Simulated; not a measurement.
# Ni4N2, PBE: a self-consistent calculation at fixed positions

Program: an electronic-structure code (development build), plane waves with its own PAW datasets. The cell is a known structure type with other elements put in, at an estimated volume. It was generated, and needn't be a real material.

## Input

Lengths are in Å, energies in eV and positions fractional. Keys for the starting density, mixing and convergence are left out.

```yaml
crystal:
  lattice:
    - [0.0, 3.83438243, 0.0]
    - [3.83438243, 0.0, 0.0]
    - [1.91719071, 1.91719071, -3.65179241]
  atoms:
    - { symbol: Ni, position: [0.258, 0.258, 0.484], spin: 2, spin_axis: [0.78927, 0.48249, -0.3798] }
    - { symbol: Ni, position: [0.008, 0.508, 0.984], spin: 2, spin_axis: [0.72255, 0.02045, 0.69101] }
    - { symbol: Ni, position: [0.492, 0.992, 0.016], spin: 2, spin_axis: [-0.70812, -0.41843, -0.56876] }
    - { symbol: Ni, position: [0.742, 0.742, 0.516], spin: 2, spin_axis: [-0.13582, 0.79618, -0.58962] }
    - { symbol: "N", position: [0.0, 0.0, 0.0] }
    - { symbol: "N", position: [0.75, 0.25, 0.5] }
kpoints:
  mp_grid: { grid: [5, 5, 5], shift: [0.0, 0.0, 0.5] }
magnetization:
  noncollinear: true
  spin_orbit: false
scf:
  occupations: { method: fermi_dirac }
hamiltonian:
  pseudopotentials: { kind: paw }
  xc: pbe
basis:
  ecutwfc: 420
```

## Result

- Free energy: -24125.3857 eV per cell, -4020.8976 eV per atom (its zero depends on the PAW datasets)
- Energy extrapolated to zero smearing: -24125.3131 eV per cell
- Valence electrons: 82
- k-points at the start of the run: 45
- Spin: spinor wavefunctions, with every site's spin moment under 0.01 μB

Electrons near each atom are the smooth valence density's integral over a sphere (radii in Å: Ni 1.38, N 1.02). The spheres may overlap, only waves up to 11 Å⁻¹ are summed, and the values aren't ionic charges.

| Atom | Electrons |
|---|---|
| Ni 1 | 18.51 |
| Ni 2 | 18.51 |
| Ni 3 | 18.51 |
| Ni 4 | 18.51 |
| N 5 | 5.12 |
| N 6 | 5.12 |

Long-wave Fourier components of the smooth valence density, as its integral over the cell times exp(-iG·r), in electrons:

| h k l | d, Å | Re | Im |
|---|---|---|---|
| 0 1 0 | 3.395 | 2.15 | -2.15 |
| 0 1 1 | 3.395 | 2.15 | 2.15 |
| 1 0 0 | 3.395 | 2.15 | 2.15 |
| 1 0 1 | 3.395 | 2.15 | -2.15 |
| 1 -1 -1 | 2.177 | -39.8 | 0.00 |
| 1 1 0 | 2.177 | -39.8 | 0.00 |
| 1 1 2 | 2.177 | -39.8 | 0.00 |
| 1 -1 1 | 2.177 | -39.8 | 0.00 |
| 0 1 2 | 2.055 | 5.32 | -5.32 |
| 0 1 -1 | 2.055 | 5.32 | 5.32 |
| 1 0 -1 | 2.055 | 5.32 | -5.32 |
| 1 0 2 | 2.055 | 5.32 | 5.32 |
| 0 2 1 | 1.917 | 44.2 | 0.00 |
| 2 0 1 | 1.917 | 44.2 | 0.00 |

This state isn't known to be the ground state.
